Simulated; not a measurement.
# Cu2Yb2S4, LDA +U: a self-consistent calculation at fixed positions

Program: an electronic-structure code (development build), plane waves with its own PAW datasets. The cell is a known structure type with other elements put in, at an estimated volume. It was generated, and needn't be a real material.

## Input

Lengths are in Å, energies in eV and positions fractional. Keys for the starting density, mixing and convergence are left out.

```yaml
crystal:
  lattice:
    - [3.82822208, 0.0, 0.0]
    - [0.0, 3.82822208, 0.0]
    - [0.0, 0.0, 9.70806109]
  atoms:
    - { symbol: Cu, position: [0.75, 0.25, 0.5] }
    - { symbol: Cu, position: [0.25, 0.75, 0.5] }
    - { symbol: Yb, position: [0.25, 0.25, 0.23624] }
    - { symbol: Yb, position: [0.75, 0.75, 0.76376] }
    - { symbol: S, position: [0.75, 0.25, 0.0] }
    - { symbol: S, position: [0.25, 0.75, 0.0] }
    - { symbol: S, position: [0.75, 0.75, 0.33484] }
    - { symbol: S, position: [0.25, 0.25, 0.66516] }
kpoints:
  mp_grid: { grid: [5, 5, 2], shift: [0.5, 0.5, 0.0] }
magnetization:
  spin_polarized: true
scf:
  occupations: { method: fermi_dirac, width: 0.0141 }
hamiltonian:
  pseudopotentials: { kind: paw }
  xc: lda
  hubbard:
    projectors: all-electron-ortho-atomic
    sites: [{ species: Cu, l: d, u_eff: 2.2 }, { species: S, l: p, u_eff: 0.0 }]
    v: [{ species: [Cu, S], l: [d, p], v: 0.95, r_cut: 2.996 }]
basis:
  ecutwfc: 420
```

## Result

- Free energy: -43718.3586 eV per cell, -5464.7948 eV per atom (its zero depends on the PAW datasets)
- Energy extrapolated to zero smearing: -43718.3570 eV per cell
- Valence electrons: 110
- k-points at the start of the run: 12
- Spin: collinear, with every site's spin moment under 0.01 μB

Electrons near each atom are the smooth valence density's integral over a sphere (radii in Å: Cu 1.40, Yb 1.40, S 1.32). The spheres may overlap, only waves up to 11 Å⁻¹ are summed, and the values aren't ionic charges.

| Atom | Electrons |
|---|---|
| Cu 1 | 18.64 |
| Cu 2 | 18.64 |
| Yb 3 | 22.13 |
| Yb 4 | 22.13 |
| S 5 | 5.16 |
| S 6 | 5.16 |
| S 7 | 5.39 |
| S 8 | 5.39 |

Long-wave Fourier components of the smooth valence density, as its integral over the cell times exp(-iG·r), in electrons:

| h k l | d, Å | Re | Im |
|---|---|---|---|
| 0 0 1 | 9.708 | -27.4 | 0.00 |
| 0 0 2 | 4.854 | -1.38 | 0.00 |
| 0 1 1 | 3.561 | -30.2 | 0.00 |
| 0 1 -1 | 3.561 | 30.2 | 0.00 |
| 1 0 1 | 3.561 | -30.2 | 0.00 |
| 1 0 -1 | 3.561 | 30.2 | 0.00 |
| 0 0 3 | 3.236 | -27.2 | 0.00 |
| 0 1 2 | 3.006 | -10.2 | 0.00 |
| 0 1 -2 | 3.006 | 10.2 | 0.00 |
| 1 0 2 | 3.006 | -10.2 | 0.00 |
| 1 0 -2 | 3.006 | 10.2 | 0.00 |
| 1 1 0 | 2.707 | -3.14 | 0.00 |
| 1 -1 0 | 2.707 | 3.14 | 0.00 |
| 1 1 1 | 2.607 | -23.9 | 0.00 |

This state isn't known to be the ground state.
